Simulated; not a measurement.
# EuS2Rb, PBE +U: a self-consistent calculation at fixed positions

Program: an electronic-structure code (development build), plane waves with its own PAW datasets. The cell is strained, with displaced atoms. It was generated, and needn't be a real material.

## Input

Lengths are in Å, energies in eV and positions fractional. Keys for the starting density, mixing and convergence are left out.

```yaml
crystal:
  lattice:
    - [2.079247, 3.623757, 0.02072]
    - [-2.029543, 3.59506, 0.062848]
    - [-2.124016, 1.278007, 7.705214]
  atoms:
    - { symbol: Eu, position: [0.51307, 0.014706, 0.493572] }
    - { symbol: S, position: [0.212499, 0.558665, 0.683911] }
    - { symbol: S, position: [0.770137, 0.458078, 0.31099] }
    - { symbol: Rb, position: [0.003995, 0.978302, 0.002787] }
kpoints:
  mp_grid: { grid: [5, 5, 3], shift: [0.5, 0.5, 0.0] }
magnetization:
  spin_polarized: true
scf:
  occupations: { method: cold, width: 0.0176 }
hamiltonian:
  pseudopotentials: { kind: paw }
  xc: pbe
  hubbard:
    projectors: all-electron-ortho-atomic
    sites: [{ species: Eu, l: f, u_eff: 6.97 }]
basis:
  ecutwfc: 420
```

## Result

- Free energy: -13843.2480 eV per cell, -3460.8120 eV per atom (its zero depends on the PAW datasets)
- Energy extrapolated to zero smearing: -13843.2480 eV per cell
- Valence electrons: 38
- k-points at the start of the run: 38
- Spin: collinear
- Total spin moment of the cell: about 6.0 μB

Electrons near each atom are the smooth valence density's integral over a sphere (radii in Å: Eu 1.40, S 1.32, Rb 1.40). The spheres may overlap, only waves up to 11 Å⁻¹ are summed, and the values aren't ionic charges. The spin moments are the program's own, from other spheres that don't overlap.

| Atom | Electrons | Spin moment, μB |
|---|---|---|
| Eu 1 | 14.63 | 6.05 |
| S 2 | 5.37 | -0.07 |
| S 3 | 5.40 | -0.07 |
| Rb 4 | 7.47 | 0.00 |

Eigenvalues of the Hubbard occupation matrices (spin up; spin down):

- Eu 1 4f: 0.12 1.00 1.00 1.00 1.00 1.00 1.00; 0.00 0.00 0.00 0.00 0.01 0.01 0.01

Long-wave Fourier components of the smooth valence density, as its integral over the cell times exp(-iG·r), in electrons:

| h k l | d, Å | Re | Im |
|---|---|---|---|
| 0 0 1 | 7.667 | -11.7 | -0.80 |
| 0 0 2 | 3.834 | 11.5 | 0.56 |
| 1 1 0 | 3.552 | -4.72 | 2.45 |
| 1 0 0 | 3.546 | -4.49 | 0.84 |
| 0 1 1 | 3.522 | -5.21 | 1.14 |
| 1 1 1 | 3.466 | 8.99 | -1.10 |
| 1 0 -1 | 3.435 | 8.93 | -1.60 |
| 0 1 0 | 3.363 | 9.02 | 0.01 |
| 0 1 2 | 3.060 | 18.9 | 0.22 |
| 1 0 1 | 3.038 | 18.5 | -0.25 |
| 1 1 -1 | 3.025 | 18.3 | -1.56 |
| 1 1 2 | 2.872 | -2.15 | 1.29 |
| 1 0 -2 | 2.840 | -2.26 | 1.58 |
| 0 1 -1 | 2.771 | -2.07 | 1.54 |

This state isn't known to be the ground state.
